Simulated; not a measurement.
# Cl6Ga2, a composed functional: a self-consistent calculation at fixed positions

Program: an electronic-structure code (development build), plane waves with its own PAW datasets. The cell is strained, with displaced atoms. It was generated, and needn't be a real material.

## Input

Lengths are in Å, energies in eV and positions fractional. Keys for the starting density, mixing and convergence are left out.

```yaml
crystal:
  lattice:
    - [0.002823, 6.606496, 0.20652]
    - [6.028478, -3.300788, -0.154087]
    - [-1.828313, 3.129978, -5.695322]
  atoms:
    - { symbol: Cl, position: [0.757844, 0.008611, 0.999816] }
    - { symbol: Cl, position: [0.254911, 0.964058, 0.987466] }
    - { symbol: Cl, position: [0.315766, 0.187951, 0.526315] }
    - { symbol: Cl, position: [0.732768, 0.827126, 0.397406] }
    - { symbol: Cl, position: [0.180288, 0.539245, 0.206027] }
    - { symbol: Cl, position: [0.792264, 0.459028, 0.815385] }
    - { symbol: Ga, position: [0.363353, 0.941725, 0.221741] }
    - { symbol: Ga, position: [0.657473, 0.109764, 0.805857] }
kpoints:
  mp_grid: { grid: [3, 3, 3], shift: [0.0, 0.0, 0.0] }
magnetization:
  spin_polarized: false
scf:
  occupations: { method: fermi_dirac }
  lower_state_search: "off"
hamiltonian:
  pseudopotentials: { kind: paw }
  xc: { exchange: { slater: 0.8, pbe: 0.2 }, correlation: pbe }
basis:
  ecutwfc: 420
```

## Result

- Free energy: -13615.2792 eV per cell, -1701.9099 eV per atom (its zero depends on the PAW datasets)
- Energy extrapolated to zero smearing: -13615.2792 eV per cell
- Valence electrons: 68
- k-points at the start of the run: 14
- Spin: not polarised

Electrons near each atom are the smooth valence density's integral over a sphere (radii in Å: Cl 1.28, Ga 1.40). The spheres may overlap, only waves up to 11 Å⁻¹ are summed, and the values aren't ionic charges.

| Atom | Electrons |
|---|---|
| Cl 1 | 6.23 |
| Cl 2 | 6.28 |
| Cl 3 | 6.27 |
| Cl 4 | 6.05 |
| Cl 5 | 6.08 |
| Cl 6 | 6.18 |
| Ga 7 | 12.63 |
| Ga 8 | 12.32 |

Long-wave Fourier components of the smooth valence density, as its integral over the cell times exp(-iG·r), in electrons:

| h k l | d, Å | Re | Im |
|---|---|---|---|
| 0 0 1 | 5.806 | 10.7 | -3.04 |
| 0 1 0 | 5.765 | 24.1 | -2.40 |
| 1 0 0 | 5.556 | -12.4 | 1.65 |
| 1 -1 1 | 5.371 | -13.2 | -0.63 |
| 1 -1 0 | 4.984 | -19.4 | -3.03 |
| 0 1 -1 | 4.866 | -8.94 | 2.64 |
| 1 0 1 | 4.749 | -21.0 | 3.31 |
| 0 1 1 | 3.597 | 20.6 | -2.44 |
| 1 0 -1 | 3.540 | 18.8 | 1.98 |
| 1 1 0 | 3.436 | -9.69 | 2.08 |
| 1 -2 1 | 3.426 | -15.3 | -1.55 |
| 1 -1 2 | 3.363 | 19.0 | -1.04 |
| 2 -1 1 | 3.299 | 26.2 | 0.52 |
| 1 -1 -1 | 3.084 | -12.3 | 2.06 |

This state isn't known to be the ground state.
